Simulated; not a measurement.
# Se4I2Re2Ba2, a composed functional: a self-consistent calculation at fixed positions

Program: an electronic-structure code (development build), plane waves with its own PAW datasets. The cell is a known structure type with other elements put in, at an estimated volume. It was generated, and needn't be a real material.

## Input

Lengths are in Å, energies in eV and positions fractional. Keys for the starting density, mixing and convergence are left out.

```yaml
crystal:
  lattice:
    - [6.271046, 0.0, 0.0]
    - [3.135523, -7.268326, 0.0]
    - [0.0, 0.0, -6.034684]
  atoms:
    - { symbol: Se, position: [0.251, 0.0, 0.0] }
    - { symbol: Se, position: [0.749, 0.0, 0.5] }
    - { symbol: Se, position: [0.749, 0.0, 0.0] }
    - { symbol: Se, position: [0.251, 0.0, 0.5] }
    - { symbol: I, position: [0.748, 0.504, 0.75] }
    - { symbol: I, position: [0.252, 0.496, 0.25] }
    - { symbol: Re, position: [0.0689, 0.8622, 0.75] }
    - { symbol: Re, position: [0.9311, 0.1378, 0.25] }
    - { symbol: Ba, position: [0.3971, 0.2058, 0.75] }
    - { symbol: Ba, position: [0.6029, 0.7942, 0.25] }
kpoints:
  mp_grid: { grid: [3, 3, 3], shift: [0.0, 0.0, 0.0] }
magnetization:
  spin_polarized: false
scf:
  occupations: { method: methfessel_paxton, width: 0.0755 }
  lower_state_search: "off"
hamiltonian:
  pseudopotentials: { kind: paw }
  xc: { exchange: slater, correlation: pbe }
basis:
  ecutwfc: 420
```

## Result

- Free energy: -68440.1446 eV per cell, -6844.0145 eV per atom (its zero depends on the PAW datasets)
- Energy extrapolated to zero smearing: -68440.1439 eV per cell
- Valence electrons: 148
- k-points at the start of the run: 8
- Spin: not polarised

Electrons near each atom are the smooth valence density's integral over a sphere (radii in Å: Se 1.40, I 1.40, Re 1.40, Ba 1.40). The spheres may overlap, only waves up to 11 Å⁻¹ are summed, and the values aren't ionic charges.

| Atom | Electrons |
|---|---|
| Se 1 | 15.55 |
| Se 2 | 15.55 |
| Se 3 | 15.55 |
| Se 4 | 15.55 |
| I 5 | 14.99 |
| I 6 | 14.99 |
| Re 7 | 13.75 |
| Re 8 | 13.75 |
| Ba 9 | 7.73 |
| Ba 10 | 7.73 |

Long-wave Fourier components of the smooth valence density, as its integral over the cell times exp(-iG·r), in electrons:

| h k l | d, Å | Re | Im |
|---|---|---|---|
| 0 1 0 | 7.268 | 50.3 | 0.00 |
| 1 0 0 | 5.758 | 10.6 | 0.00 |
| 1 1 0 | 5.758 | 10.6 | 0.00 |
| 0 1 1 | 4.643 | -6.14 | 0.00 |
| 0 1 -1 | 4.643 | 6.14 | 0.00 |
| 1 0 1 | 4.166 | -9.87 | 0.00 |
| 1 0 -1 | 4.166 | 9.87 | 0.00 |
| 1 1 1 | 4.166 | 9.87 | 0.00 |
| 1 1 -1 | 4.166 | -9.87 | 0.00 |
| 1 2 0 | 3.834 | 9.82 | 0.00 |
| 1 -1 0 | 3.834 | 9.82 | 0.00 |
| 0 2 0 | 3.634 | 61.1 | 0.00 |
| 1 2 1 | 3.236 | -45.7 | 0.00 |
| 1 2 -1 | 3.236 | 45.7 | 0.00 |

This state isn't known to be the ground state.
